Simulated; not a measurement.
# LuPd3, r2SCAN: a self-consistent calculation at fixed positions

Program: an electronic-structure code (development build), plane waves with its own PAW datasets. The cell is a known structure type with other elements put in, then strained and with its atoms displaced. It was generated, and needn't be a real material.

## Input

Lengths are in Å, energies in eV and positions fractional. Keys for the starting density, mixing and convergence are left out.

```yaml
crystal:
  lattice:
    - [3.975744, -0.006975, -0.030744]
    - [-0.006975, 3.992293, -0.00504]
    - [-0.030744, -0.00504, 4.03139]
  atoms:
    - { symbol: Lu, position: [0.00769, 0.987534, 0.99817] }
    - { symbol: Pd, position: [0.019524, 0.515445, 0.505418] }
    - { symbol: Pd, position: [0.510663, 0.001267, 0.514164] }
    - { symbol: Pd, position: [0.495972, 0.512612, 0.983836] }
kpoints:
  mp_grid: { grid: [5, 5, 5], shift: [0.5, 0.0, 0.5] }
magnetization:
  spin_polarized: false
scf:
  occupations: { method: fermi_dirac }
  lower_state_search: "off"
hamiltonian:
  pseudopotentials: { kind: paw }
  xc: r2scan
basis:
  ecutwfc: 500
```

## Result

- Free energy: -35704.4793 eV per cell, -8926.1198 eV per atom (its zero depends on the PAW datasets)
- Energy extrapolated to zero smearing: -35704.4553 eV per cell
- Valence electrons: 79
- k-points at the start of the run: 63
- Spin: not polarised

Electrons near each atom are the smooth valence density's integral over a sphere (radii in Å: Lu 1.40, Pd 1.40). The spheres may overlap, only waves up to 11 Å⁻¹ are summed, and the values aren't ionic charges.

| Atom | Electrons |
|---|---|
| Lu 1 | 23.11 |
| Pd 2 | 17.50 |
| Pd 3 | 17.50 |
| Pd 4 | 17.52 |

Long-wave Fourier components of the smooth valence density, as the integral over the cell of the density times exp(-iG·r), in electrons:

| h k l | d, Å | Re | Im |
|---|---|---|---|
| 0 0 1 | 4.031 | 5.77 | 3.39 |
| 0 1 0 | 3.992 | 5.81 | 3.92 |
| 1 0 0 | 3.975 | 5.67 | -2.08 |
| 1 0 -1 | 2.853 | 5.52 | 1.08 |
| 0 1 -1 | 2.840 | 5.63 | 1.51 |
| 0 1 1 | 2.833 | 5.35 | 0.89 |
| 1 -1 0 | 2.822 | 5.29 | 0.00 |
| 1 1 0 | 2.812 | 5.73 | 3.15 |
| 1 0 1 | 2.809 | 5.54 | -2.00 |
| 1 -1 -1 | 2.322 | 41.4 | -1.59 |
| 1 1 -1 | 2.320 | 41.3 | -2.68 |
| 1 -1 1 | 2.302 | 40.8 | -1.66 |
| 1 1 1 | 2.293 | 40.6 | -2.69 |
| 0 0 2 | 2.015 | 34.9 | -0.04 |

This state isn't known to be the ground state.
